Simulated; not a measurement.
# CsHg4As3, PBE: a self-consistent calculation at fixed positions

Program: an electronic-structure code (development build), plane waves with its own PAW datasets. The cell is a known structure type with other elements put in, then strained and with its atoms displaced. It was generated, and needn't be a real material.

## Input

Lengths are in Å, energies in eV and positions fractional. Keys for the starting density, mixing and convergence are left out.

```yaml
crystal:
  lattice:
    - [4.609009, 0.003587, 0.000914]
    - [0.003587, 4.627092, 0.002636]
    - [0.002192, 0.00632, 11.031764]
  atoms:
    - { symbol: Cs, position: [0.991968, 0.011576, 0.499495] }
    - { symbol: Hg, position: [0.007319, 0.465805, 0.161573] }
    - { symbol: Hg, position: [0.501805, 0.007471, 0.16738] }
    - { symbol: Hg, position: [0.024575, 0.475292, 0.841771] }
    - { symbol: Hg, position: [0.520595, 0.994916, 0.829193] }
    - { symbol: As, position: [0.500744, 0.541443, 0.306607] }
    - { symbol: As, position: [0.497467, 0.515319, 0.703018] }
    - { symbol: As, position: [0.993703, 0.027395, 0.984247] }
kpoints:
  mp_grid: { grid: [4, 4, 2], shift: [0.0, 0.5, 0.5] }
magnetization:
  spin_polarized: false
scf:
  occupations: { method: fermi_dirac }
  lower_state_search: "off"
hamiltonian:
  pseudopotentials: { kind: paw }
  xc: pbe
basis:
  ecutwfc: 420
```

## Result

- Free energy: -75492.7715 eV per cell, -9436.5964 eV per atom (its zero depends on the PAW datasets)
- Energy extrapolated to zero smearing: -75492.7444 eV per cell
- Valence electrons: 134
- k-points at the start of the run: 16
- Spin: not polarised

Electrons near each atom are the smooth valence density's integral over a sphere (radii in Å: Cs 1.40, Hg 1.40, As 1.40). The spheres may overlap, only waves up to 11 Å⁻¹ are summed, and the values aren't ionic charges.

| Atom | Electrons |
|---|---|
| Cs 1 | 6.67 |
| Hg 2 | 18.52 |
| Hg 3 | 18.53 |
| Hg 4 | 18.61 |
| Hg 5 | 18.60 |
| As 6 | 13.88 |
| As 7 | 13.95 |
| As 8 | 13.94 |

Long-wave Fourier components of the smooth valence density, as its integral over the cell times exp(-iG·r), in electrons:

| h k l | d, Å | Re | Im |
|---|---|---|---|
| 0 0 1 | 11.032 | 36.4 | 1.67 |
| 0 0 2 | 5.516 | -34.4 | 3.77 |
| 0 1 0 | 4.627 | -6.36 | -4.26 |
| 1 0 0 | 4.609 | -7.27 | -0.33 |
| 0 1 1 | 4.269 | 13.3 | -5.56 |
| 0 1 -1 | 4.265 | 13.1 | -7.12 |
| 1 0 1 | 4.253 | 16.2 | 0.20 |
| 1 0 -1 | 4.252 | 16.3 | -0.92 |
| 0 0 3 | 3.677 | -32.1 | 1.56 |
| 0 1 2 | 3.547 | 26.3 | -2.25 |
| 0 1 -2 | 3.543 | 31.4 | -3.51 |
| 1 0 2 | 3.538 | 35.0 | 2.50 |
| 1 0 -2 | 3.536 | 35.4 | -0.85 |
| 1 1 0 | 3.268 | -18.3 | -5.31 |

This state isn't known to be the ground state.
